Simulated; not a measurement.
# BeAu, a composed functional: a self-consistent calculation at fixed positions

Program: an electronic-structure code (development build), plane waves with its own PAW datasets. The cell is a known structure type with other elements put in, at an estimated volume. It was generated, and needn't be a real material.

## Input

Lengths are in Å, energies in eV and positions fractional. Keys for the starting density, mixing and convergence are left out.

```yaml
crystal:
  lattice:
    - [2.997601, 0.0, 0.0]
    - [0.0, 2.997601, 0.0]
    - [0.0, 0.0, 2.997601]
  atoms:
    - { symbol: Be, position: [0.0, 0.0, 0.0] }
    - { symbol: Au, position: [0.5, 0.5, 0.5] }
kpoints:
  mp_grid: { grid: [6, 6, 6], shift: [0.5, 0.5, 0.5] }
magnetization:
  spin_polarized: false
scf:
  occupations: { method: fermi_dirac, width: 0.019 }
  lower_state_search: "off"
hamiltonian:
  pseudopotentials: { kind: paw }
  xc:
    exchange: { pbe: { weight: 1.0, kappa: 1.225, mu: 0.1116 } }
    correlation: pbe
basis:
  ecutwfc: 420
```

## Result

- Free energy: -13063.9906 eV per cell, -6531.9953 eV per atom (its zero depends on the PAW datasets)
- Energy extrapolated to zero smearing: -13063.9896 eV per cell
- Valence electrons: 21
- k-points at the start of the run: 10
- Spin: not polarised

Electrons near each atom are the smooth valence density's integral over a sphere (radii in Å: Be 1.31, Au 1.40). The spheres may overlap, only waves up to 11 Å⁻¹ are summed, and the values aren't ionic charges.

| Atom | Electrons |
|---|---|
| Be 1 | 1.79 |
| Au 2 | 17.94 |

Long-wave Fourier components of the smooth valence density, as the integral over the cell of the density times exp(-iG·r), in electrons:

| h k l | d, Å | Re | Im |
|---|---|---|---|
| 0 0 1 | 2.998 | -11.2 | 0.00 |
| 0 1 0 | 2.998 | -11.2 | 0.00 |
| 1 0 0 | 2.998 | -11.2 | 0.00 |
| 0 1 1 | 2.120 | 7.73 | 0.00 |
| 0 1 -1 | 2.120 | 7.73 | 0.00 |
| 1 0 1 | 2.120 | 7.73 | 0.00 |
| 1 0 -1 | 2.120 | 7.73 | 0.00 |
| 1 1 0 | 2.120 | 7.73 | 0.00 |
| 1 -1 0 | 2.120 | 7.73 | 0.00 |
| 1 1 1 | 1.731 | -5.39 | 0.00 |
| 1 1 -1 | 1.731 | -5.39 | 0.00 |
| 1 -1 1 | 1.731 | -5.39 | 0.00 |
| 1 -1 -1 | 1.731 | -5.39 | 0.00 |
| 0 0 2 | 1.499 | 3.71 | 0.00 |

This state isn't known to be the ground state.
